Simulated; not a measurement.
# Li3GdBi2, PBE: a self-consistent calculation at fixed positions

Program: an electronic-structure code (development build), plane waves with its own PAW datasets. The cell is strained, with displaced atoms. It was generated, and needn't be a real material.

## Input

Lengths are in Å, energies in eV and positions fractional. Keys for the starting density, mixing and convergence are left out.

```yaml
crystal:
  lattice:
    - [4.570844, 0.04694, 0.023176]
    - [-2.244771, 4.087311, 0.045924]
    - [0.036769, 0.105361, 7.527088]
  atoms:
    - { symbol: Li, position: [0.376116, 0.628309, 0.661035] }
    - { symbol: Li, position: [0.611402, 0.292883, 0.353316] }
    - { symbol: Li, position: [0.945556, 0.014956, 0.509529] }
    - { symbol: Gd, position: [0.016204, 0.992399, 0.011338] }
    - { symbol: Bi, position: [0.272425, 0.683239, 0.222586] }
    - { symbol: Bi, position: [0.647935, 0.340817, 0.77706] }
kpoints:
  mp_grid: { grid: [5, 5, 3], shift: [0.0, 0.0, 0.0] }
magnetization:
  spin_polarized: false
scf:
  occupations: { method: fermi_dirac }
  lower_state_search: "off"
hamiltonian:
  pseudopotentials: { kind: paw }
  xc: pbe
basis:
  ecutwfc: 420
```

## Result

- Free energy: -34735.3724 eV per cell, -5789.2287 eV per atom (its zero depends on the PAW datasets)
- Energy extrapolated to zero smearing: -34734.9343 eV per cell
- Valence electrons: 57
- k-points at the start of the run: 38
- Spin: not polarised

Electrons near each atom are the smooth valence density's integral over a sphere (radii in Å: Li 1.40, Gd 1.40, Bi 1.40). The spheres may overlap, only waves up to 11 Å⁻¹ are summed, and the values aren't ionic charges.

| Atom | Electrons |
|---|---|
| Li 1 | 2.83 |
| Li 2 | 2.67 |
| Li 3 | 2.47 |
| Gd 4 | 15.90 |
| Bi 5 | 13.05 |
| Bi 6 | 13.03 |

Long-wave Fourier components of the smooth valence density, as its integral over the cell times exp(-iG·r), in electrons:

| h k l | d, Å | Re | Im |
|---|---|---|---|
| 0 0 1 | 7.525 | 15.0 | -0.84 |
| 0 1 0 | 4.109 | 3.16 | 0.65 |
| 1 0 0 | 4.028 | 4.02 | -2.69 |
| 1 -1 0 | 3.961 | 1.41 | -4.99 |
| 0 0 2 | 3.762 | -5.72 | -1.92 |
| 0 1 1 | 3.649 | 23.5 | -1.46 |
| 1 0 1 | 3.584 | -3.95 | -7.26 |
| 0 1 -1 | 3.565 | -3.97 | 4.04 |
| 1 0 -1 | 3.519 | 24.7 | 2.67 |
| 1 -1 -1 | 3.512 | -1.51 | -7.65 |
| 1 -1 1 | 3.497 | 18.5 | 1.26 |
| 0 1 2 | 2.814 | 26.0 | -1.56 |
| 1 0 2 | 2.780 | 10.6 | -1.80 |
| 0 1 -2 | 2.737 | 11.3 | 0.99 |

This state isn't known to be the ground state.
